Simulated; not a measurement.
# W3Mo, a composed functional: a self-consistent calculation at fixed positions

Program: an electronic-structure code (development build), plane waves with its own PAW datasets. The cell is a crystal's, with a point defect. It was generated, and needn't be a real material.

## Input

Lengths are in Å, energies in eV and positions fractional. Keys for the starting density, mixing and convergence are left out.

```yaml
crystal:
  lattice:
    - [7.213444, 0.001066, -1.8e-05]
    - [0.0011, 7.444321, 0.001814]
    - [-1.0e-05, 0.000925, 3.798332]
  atoms:
    - { symbol: W, position: [0.219282, 0.039852, 0.066146] }
    - { symbol: W, position: [0.225743, 0.545947, 0.92305] }
    - { symbol: W, position: [0.758574, 0.98194, 0.978512] }
    - { symbol: Mo, position: [0.751776, 0.432354, 0.046995] }
kpoints:
  mp_grid: { grid: [3, 3, 5], shift: [0.5, 0.5, 0.5] }
magnetization:
  spin_polarized: false
scf:
  occupations: { method: fermi_dirac, width: 0.0163 }
  lower_state_search: "off"
hamiltonian:
  pseudopotentials: { kind: paw }
  xc: { exchange: r2scan, correlation: pbe }
basis:
  ecutwfc: 500
```

## Result

- Free energy: -36121.4838 eV per cell, -9030.3710 eV per atom (its zero depends on the PAW datasets)
- Energy extrapolated to zero smearing: -36121.4780 eV per cell
- Valence electrons: 56
- k-points at the start of the run: 23
- Spin: not polarised

Electrons near each atom are the smooth valence density's integral over a sphere (radii in Å: W 1.40, Mo 1.40). The spheres may overlap, only waves up to 11 Å⁻¹ are summed, and the values aren't ionic charges.

| Atom | Electrons |
|---|---|
| W 1 | 11.57 |
| W 2 | 11.57 |
| W 3 | 11.59 |
| Mo 4 | 11.86 |

Long-wave Fourier components of the smooth valence density, as its integral over the cell times exp(-iG·r), in electrons:

| h k l | d, Å | Re | Im |
|---|---|---|---|
| 0 1 0 | 7.444 | 1.07 | -3.33 |
| 1 0 0 | 7.213 | 5.08 | 0.45 |
| 1 1 0 | 5.181 | 4.78 | 0.67 |
| 1 -1 0 | 5.180 | -2.91 | 0.72 |
| 0 0 1 | 3.798 | 33.7 | -0.94 |
| 0 2 0 | 3.722 | 29.6 | -0.20 |
| 2 0 0 | 3.607 | -33.3 | -4.61 |
| 0 1 1 | 3.384 | -2.06 | -5.73 |
| 0 1 -1 | 3.383 | 3.82 | 1.08 |
| 1 0 -1 | 3.361 | 1.29 | 1.78 |
| 1 0 1 | 3.361 | 5.00 | 1.71 |
| 1 2 0 | 3.308 | -12.9 | -1.44 |
| 1 -2 0 | 3.307 | 18.8 | 0.99 |
| 2 1 0 | 3.246 | -0.24 | 2.30 |

This state isn't known to be the ground state.
